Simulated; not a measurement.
# I4Tl2Ag2, r2SCAN: a self-consistent calculation at fixed positions

Program: an electronic-structure code (development build), plane waves with its own PAW datasets. The cell is strained, with displaced atoms. It was generated, and needn't be a real material.

## Input

Lengths are in Å, energies in eV and positions fractional. Keys for the starting density, mixing and convergence are left out.

```yaml
crystal:
  lattice:
    - [-3.912135, 4.092586, 3.622717]
    - [4.014554, -4.054625, 3.692896]
    - [3.943391, 4.085881, -3.581385]
  atoms:
    - { symbol: I, position: [0.725404, 0.171749, 0.834818] }
    - { symbol: I, position: [0.193243, 0.356292, 0.495233] }
    - { symbol: I, position: [0.316465, 0.833136, 0.160682] }
    - { symbol: I, position: [0.836863, 0.680059, 0.507569] }
    - { symbol: Tl, position: [0.26697, 0.301957, 0.046378] }
    - { symbol: Tl, position: [0.741422, 0.6892, 0.993833] }
    - { symbol: Ag, position: [0.310478, 0.81502, 0.565756] }
    - { symbol: Ag, position: [0.750796, 0.24332, 0.479573] }
kpoints:
  mp_grid: { grid: [4, 4, 3], shift: [0.0, 0.5, 0.5] }
magnetization:
  spin_polarized: false
scf:
  occupations: { method: fermi_dirac }
  lower_state_search: "off"
hamiltonian:
  pseudopotentials: { kind: paw }
  xc: r2scan
basis:
  ecutwfc: 500
```

## Result

- Free energy: -68239.9586 eV per cell, -8529.9948 eV per atom (its zero depends on the PAW datasets)
- Energy extrapolated to zero smearing: -68239.9586 eV per cell
- Valence electrons: 132
- k-points at the start of the run: 24
- Spin: not polarised

Electrons near each atom are the smooth valence density's integral over a sphere (radii in Å: I 1.40, Tl 1.40, Ag 1.40). The spheres may overlap, only waves up to 11 Å⁻¹ are summed, and the values aren't ionic charges.

| Atom | Electrons |
|---|---|
| I 1 | 15.29 |
| I 2 | 15.19 |
| I 3 | 15.18 |
| I 4 | 15.17 |
| Tl 5 | 11.21 |
| Tl 6 | 11.18 |
| Ag 7 | 18.23 |
| Ag 8 | 18.18 |

Long-wave Fourier components of the smooth valence density, as its integral over the cell times exp(-iG·r), in electrons:

| h k l | d, Å | Re | Im |
|---|---|---|---|
| 0 0 1 | 5.724 | -25.2 | 2.43 |
| 1 -1 0 | 5.681 | -25.6 | 2.76 |
| 1 0 0 | 5.479 | -3.36 | 1.09 |
| 0 1 0 | 5.460 | -0.98 | -0.05 |
| 0 1 -1 | 5.424 | -0.59 | -1.92 |
| 1 0 -1 | 5.311 | 6.45 | -1.50 |
| 1 -1 1 | 4.089 | 16.4 | -5.96 |
| 1 -1 -1 | 3.978 | 22.0 | 5.51 |
| 1 1 -1 | 3.657 | 2.20 | -3.78 |
| 1 0 1 | 3.293 | -23.6 | 0.15 |
| 0 1 1 | 3.259 | 12.7 | 3.49 |
| 1 -2 1 | 3.253 | 21.0 | 3.54 |
| 2 -1 0 | 3.243 | 29.5 | -2.99 |
| 0 1 -2 | 3.236 | -42.7 | 1.20 |

This state isn't known to be the ground state.
